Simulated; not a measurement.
# AlS4Cd2, PBEsol: a self-consistent calculation at fixed positions

Program: an electronic-structure code (development build), plane waves with its own PAW datasets. The system is an isolated atom, molecule or cluster in a periodic box.

## Input

Lengths are in Å, energies in eV and positions fractional. Keys for the starting density, mixing and convergence are left out.

```yaml
crystal:
  lattice:
    - [19.04207, 0.0, 0.0]
    - [0.0, 19.04207, 0.0]
    - [0.0, 0.0, 19.04207]
  atoms:
    - { symbol: Al, position: [0.5, 0.5, 0.5] }
    - { symbol: S, position: [0.57291432, 0.424169107, 0.435084764] }
    - { symbol: Cd, position: [0.64582864, 0.5, 0.364759924] }
    - { symbol: S, position: [0.569997747, 0.57291432, 0.294435085] }
    - { symbol: S, position: [0.424169107, 0.42708568, 0.564915236] }
    - { symbol: S, position: [0.42708568, 0.575830893, 0.435084764] }
    - { symbol: Cd, position: [0.35417136, 0.5, 0.364759924] }
kpoints:
  mp_grid: { grid: [1, 1, 1], shift: [0.0, 0.0, 0.0] }
magnetization:
  spin_polarized: false
scf:
  occupations: { method: gaussian, width: 0.0692 }
  lower_state_search: "off"
hamiltonian:
  pseudopotentials: { kind: paw }
  xc: pbesol
basis:
  ecutwfc: 420
```

## Result

- Free energy: -20426.7053 eV per cell, -2918.1008 eV per atom (its zero depends on the PAW datasets)
- Energy extrapolated to zero smearing: -20426.6577 eV per cell
- Valence electrons: 67
- k-points at the start of the run: 1
- Spin: not polarised

Electrons near each atom are the smooth valence density's integral over a sphere (radii in Å: Al 1.40, S 1.32, Cd 1.40). The spheres may overlap, only waves up to 11 Å⁻¹ are summed, and the values aren't ionic charges.

| Atom | Electrons |
|---|---|
| Al 1 | 1.97 |
| S 2 | 5.19 |
| Cd 3 | 18.71 |
| S 4 | 4.99 |
| S 5 | 5.01 |
| S 6 | 5.16 |
| Cd 7 | 18.57 |

Long-wave Fourier components of the smooth valence density, as its integral over the cell times exp(-iG·r), in electrons:

| h k l | d, Å | Re | Im |
|---|---|---|---|
| 0 0 1 | 19.042 | -46.7 | -37.5 |
| 0 1 0 | 19.042 | -63.2 | -0.03 |
| 1 0 0 | 19.042 | -48.2 | -0.20 |
| 0 1 1 | 13.465 | 47.6 | 37.8 |
| 0 1 -1 | 13.465 | 40.3 | -34.3 |
| 1 0 1 | 13.465 | 37.7 | 26.8 |
| 1 0 -1 | 13.465 | 30.5 | -23.1 |
| 1 1 0 | 13.465 | 45.1 | 0.19 |
| 1 -1 0 | 13.465 | 45.0 | 0.19 |
| 1 1 1 | 10.994 | -38.9 | -27.3 |
| 1 1 -1 | 10.994 | -26.3 | 21.0 |
| 1 -1 1 | 10.994 | -30.9 | -23.6 |
| 1 -1 -1 | 10.994 | -31.0 | 23.4 |
| 0 0 2 | 9.521 | 4.34 | 44.5 |

This state isn't known to be the ground state.
